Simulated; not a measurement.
# F6CdTi, r2SCAN +U: a self-consistent calculation at fixed positions

Program: an electronic-structure code (development build), plane waves with its own PAW datasets. The cell matches entry 1527894 of the Crystallography Open Database, at 0.990 times its volume per atom.

## Input

Lengths are in Å, energies in eV and positions fractional. Keys for the starting density, mixing and convergence are left out.

```yaml
crystal:
  lattice:
    - [2.67055057, 1.54184437, 4.71332246]
    - [-2.67055057, 1.54184437, 4.71332246]
    - [0.0, -3.08368873, 4.71332246]
  atoms:
    - { symbol: F, position: [0.385, 0.785, 0.04] }
    - { symbol: F, position: [0.04, 0.385, 0.785] }
    - { symbol: F, position: [0.785, 0.04, 0.385] }
    - { symbol: F, position: [0.615, 0.215, 0.96] }
    - { symbol: F, position: [0.96, 0.615, 0.215] }
    - { symbol: F, position: [0.215, 0.96, 0.615] }
    - { symbol: Cd, position: [0.0, 0.0, 0.0] }
    - { symbol: Ti, position: [0.5, 0.5, 0.5] }
kpoints:
  mp_grid: { grid: [4, 4, 4], shift: [0.0, 0.0, 0.0] }
magnetization:
  spin_polarized: true
scf:
  occupations: { method: fermi_dirac }
hamiltonian:
  pseudopotentials: { kind: paw }
  xc: r2scan
  hubbard:
    projectors: all-electron-ortho-atomic
    sites: [{ species: Ti, l: d, u_eff: 5.34 }]
basis:
  ecutwfc: 500
```

## Result

- Free energy: -15625.9184 eV per cell, -1953.2398 eV per atom (its zero depends on the PAW datasets)
- Energy extrapolated to zero smearing: -15625.9144 eV per cell
- Valence electrons: 74
- k-points at the start of the run: 14
- Spin: collinear
- Total spin moment of the cell: about 0.0 μB

Electrons near each atom are the smooth valence density's integral over a sphere (radii in Å: F 0.96, Cd 1.40, Ti 1.40). The spheres may overlap, only waves up to 11 Å⁻¹ are summed, and the values aren't ionic charges. The spin moments are the program's own, from other spheres that don't overlap.

| Atom | Electrons | Spin moment, μB |
|---|---|---|
| F 1 | 6.73 | -0.21 |
| F 2 | 6.73 | -0.21 |
| F 3 | 6.73 | -0.21 |
| F 4 | 6.73 | -0.21 |
| F 5 | 6.73 | -0.21 |
| F 6 | 6.73 | -0.21 |
| Cd 7 | 20.25 | -0.54 |
| Ti 8 | 10.14 | 1.50 |

Eigenvalues of the Hubbard occupation matrices (spin up; spin down):

- Ti 8 3d: 0.02 0.05 0.05 0.93 0.93; 0.01 0.01 0.01 0.05 0.05

Long-wave Fourier components of the smooth valence density, as its integral over the cell times exp(-iG·r), in electrons:

| h k l | d, Å | Re | Im |
|---|---|---|---|
| 1 1 1 | 4.713 | 16.8 | 0.00 |
| 0 1 0 | 4.396 | 12.7 | 0.00 |
| 1 0 0 | 4.396 | 12.7 | 0.00 |
| 0 0 1 | 4.396 | 12.7 | 0.00 |
| 1 1 0 | 3.871 | 24.0 | 0.00 |
| 0 1 1 | 3.871 | 24.0 | 0.00 |
| 1 0 1 | 3.871 | 24.0 | 0.00 |
| 1 2 1 | 2.809 | 21.4 | 0.00 |
| 2 1 1 | 2.809 | 21.4 | 0.00 |
| 1 1 2 | 2.809 | 21.4 | 0.00 |
| 0 1 -1 | 2.671 | 4.47 | 0.00 |
| 1 0 -1 | 2.671 | 4.47 | 0.00 |
| 1 -1 0 | 2.671 | 4.47 | 0.00 |
| 2 2 1 | 2.413 | 1.17 | 0.00 |

This state isn't known to be the ground state.
